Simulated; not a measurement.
# H4K2N2, PBE: a self-consistent calculation at fixed positions

Program: an electronic-structure code (development build), plane waves with its own PAW datasets. The cell is strained, with displaced atoms. It was generated, and needn't be a real material.

## Input

Lengths are in Å, energies in eV and positions fractional. Keys for the starting density, mixing and convergence are left out.

```yaml
crystal:
  lattice:
    - [4.628745, -0.00434, 0.001327]
    - [-0.003695, 3.945765, -0.00187]
    - [-0.63294, -0.002371, 6.253611]
  atoms:
    - { symbol: H, position: [0.300518, 0.03755, 0.884153] }
    - { symbol: H, position: [0.705227, 0.542074, 0.120752] }
    - { symbol: H, position: [0.715333, 0.954696, 0.118794] }
    - { symbol: H, position: [0.275598, 0.466015, 0.873688] }
    - { symbol: K, position: [0.227984, 0.239674, 0.306201] }
    - { symbol: K, position: [0.772752, 0.743423, 0.695939] }
    - { symbol: "N", position: [0.273282, 0.26285, 0.780856] }
    - { symbol: "N", position: [0.717657, 0.757217, 0.228823] }
kpoints:
  mp_grid: { grid: [4, 5, 3], shift: [0.0, 0.5, 0.5] }
magnetization:
  spin_polarized: false
scf:
  occupations: { method: fermi_dirac }
  lower_state_search: "off"
hamiltonian:
  pseudopotentials: { kind: paw }
  xc: pbe
basis:
  ecutwfc: 420
```

## Result

- Free energy: -3909.5432 eV per cell, -488.6929 eV per atom (its zero depends on the PAW datasets)
- Energy extrapolated to zero smearing: -3909.5432 eV per cell
- Valence electrons: 32
- k-points at the start of the run: 31
- Spin: not polarised

Electrons near each atom are the smooth valence density's integral over a sphere (radii in Å: H 0.66, K 1.40, N 1.02). The spheres may overlap, only waves up to 11 Å⁻¹ are summed, and the values aren't ionic charges.

| Atom | Electrons |
|---|---|
| H 1 | 0.84 |
| H 2 | 0.87 |
| H 3 | 0.94 |
| H 4 | 1.03 |
| K 5 | 7.83 |
| K 6 | 7.83 |
| N 7 | 5.12 |
| N 8 | 5.09 |

Long-wave Fourier components of the smooth valence density, as its integral over the cell times exp(-iG·r), in electrons:

| h k l | d, Å | Re | Im |
|---|---|---|---|
| 0 0 1 | 6.254 | -1.14 | -0.01 |
| 1 0 0 | 4.605 | -0.38 | -0.05 |
| 0 1 0 | 3.946 | -0.01 | 0.06 |
| 1 0 -1 | 3.900 | 0.22 | -0.44 |
| 1 0 1 | 3.542 | -2.60 | 0.12 |
| 0 1 -1 | 3.338 | 2.07 | 0.94 |
| 0 1 1 | 3.336 | -2.19 | -1.18 |
| 0 0 2 | 3.127 | -15.0 | 0.51 |
| 1 -1 0 | 2.999 | 17.6 | 0.13 |
| 1 1 0 | 2.994 | -17.6 | -0.26 |
| 1 -1 -1 | 2.775 | -4.02 | 0.29 |
| 1 1 -1 | 2.772 | 4.44 | 0.28 |
| 1 0 -2 | 2.717 | -9.72 | -0.17 |
| 1 -1 1 | 2.639 | 0.35 | 0.19 |

This state isn't known to be the ground state.
